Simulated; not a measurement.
# In2I2Bi2Sb2O8, a composed functional: a self-consistent calculation at fixed positions

Program: an electronic-structure code (development build), plane waves with its own PAW datasets. The cell is a stack of two films. It was generated, and needn't be a real material.

## Input

Lengths are in Å, energies in eV and positions fractional. Keys for the starting density, mixing and convergence are left out.

```yaml
crystal:
  lattice:
    - [4.942379, 0.051618, -0.09205]
    - [2.404741, -6.148545, 0.045756]
    - [-0.211417, -0.163752, 11.024085]
  atoms:
    - { symbol: In, position: [0.670242, 0.788272, 0.326184] }
    - { symbol: In, position: [0.497618, 0.200595, 0.122866] }
    - { symbol: I, position: [0.938152, 0.252936, 0.339702] }
    - { symbol: I, position: [0.237414, 0.704397, 0.097931] }
    - { symbol: Bi, position: [0.863641, 0.524826, 0.877368] }
    - { symbol: Bi, position: [0.309169, 0.706334, 0.662704] }
    - { symbol: Sb, position: [0.025033, 0.184685, 0.550256] }
    - { symbol: Sb, position: [0.602177, 0.084874, 0.755016] }
    - { symbol: O, position: [0.066012, 0.921746, 0.516167] }
    - { symbol: O, position: [0.285204, 0.383857, 0.781641] }
    - { symbol: O, position: [0.028964, 0.526038, 0.547818] }
    - { symbol: O, position: [0.886915, 0.824149, 0.763027] }
    - { symbol: O, position: [0.359701, 0.039654, 0.615597] }
    - { symbol: O, position: [0.773509, 0.230807, 0.699692] }
    - { symbol: O, position: [0.745616, 0.160812, 0.905697] }
    - { symbol: O, position: [0.413602, 0.91234, 0.873248] }
kpoints:
  mp_grid: { grid: [4, 3, 2], shift: [0.0, 0.5, 0.5] }
magnetization:
  spin_polarized: false
scf:
  occupations: { method: fermi_dirac, width: 0.0419 }
  lower_state_search: "off"
hamiltonian:
  pseudopotentials: { kind: paw }
  xc: { exchange: b88, correlation: pbe }
basis:
  ecutwfc: 420
```

## Result

- Free energy: -68729.4597 eV per cell, -4295.5912 eV per atom (its zero depends on the PAW datasets)
- Energy extrapolated to zero smearing: -68729.4596 eV per cell
- Valence electrons: 168
- k-points at the start of the run: 12
- Spin: not polarised

Electrons near each atom are the smooth valence density's integral over a sphere (radii in Å: In 1.40, I 1.40, Bi 1.40, Sb 1.40, O 0.95). The spheres may overlap, only waves up to 11 Å⁻¹ are summed, and the values aren't ionic charges.

| Atom | Electrons |
|---|---|
| In 1 | 11.22 |
| In 2 | 11.25 |
| I 3 | 15.31 |
| I 4 | 15.05 |
| Bi 5 | 12.49 |
| Bi 6 | 12.66 |
| Sb 7 | 14.76 |
| Sb 8 | 15.12 |
| O 9 | 5.91 |
| O 10 | 5.63 |
| O 11 | 5.47 |
| O 12 | 5.81 |
| O 13 | 6.00 |
| O 14 | 6.03 |
| O 15 | 5.62 |
| O 16 | 5.47 |

Long-wave Fourier components of the smooth valence density, as its integral over the cell times exp(-iG·r), in electrons:

| h k l | d, Å | Re | Im |
|---|---|---|---|
| 0 0 1 | 11.015 | -9.49 | 28.9 |
| 0 1 0 | 6.171 | 13.8 | -8.44 |
| 0 0 2 | 5.507 | -16.9 | -6.73 |
| 0 1 1 | 5.452 | -9.84 | 15.2 |
| 0 1 -1 | 5.318 | -12.9 | 3.73 |
| 1 0 0 | 4.618 | 9.73 | 2.19 |
| 1 1 0 | 4.554 | 4.87 | -2.15 |
| 1 0 -1 | 4.330 | -24.7 | 5.37 |
| 1 1 -1 | 4.244 | 8.86 | 26.9 |
| 1 0 1 | 4.191 | -25.0 | -1.97 |
| 1 1 1 | 4.173 | -12.5 | 22.0 |
| 0 1 2 | 4.170 | 2.35 | -3.65 |
| 0 1 -2 | 4.051 | -11.2 | 5.72 |
| 0 0 3 | 3.672 | -2.42 | -6.02 |

This state isn't known to be the ground state.
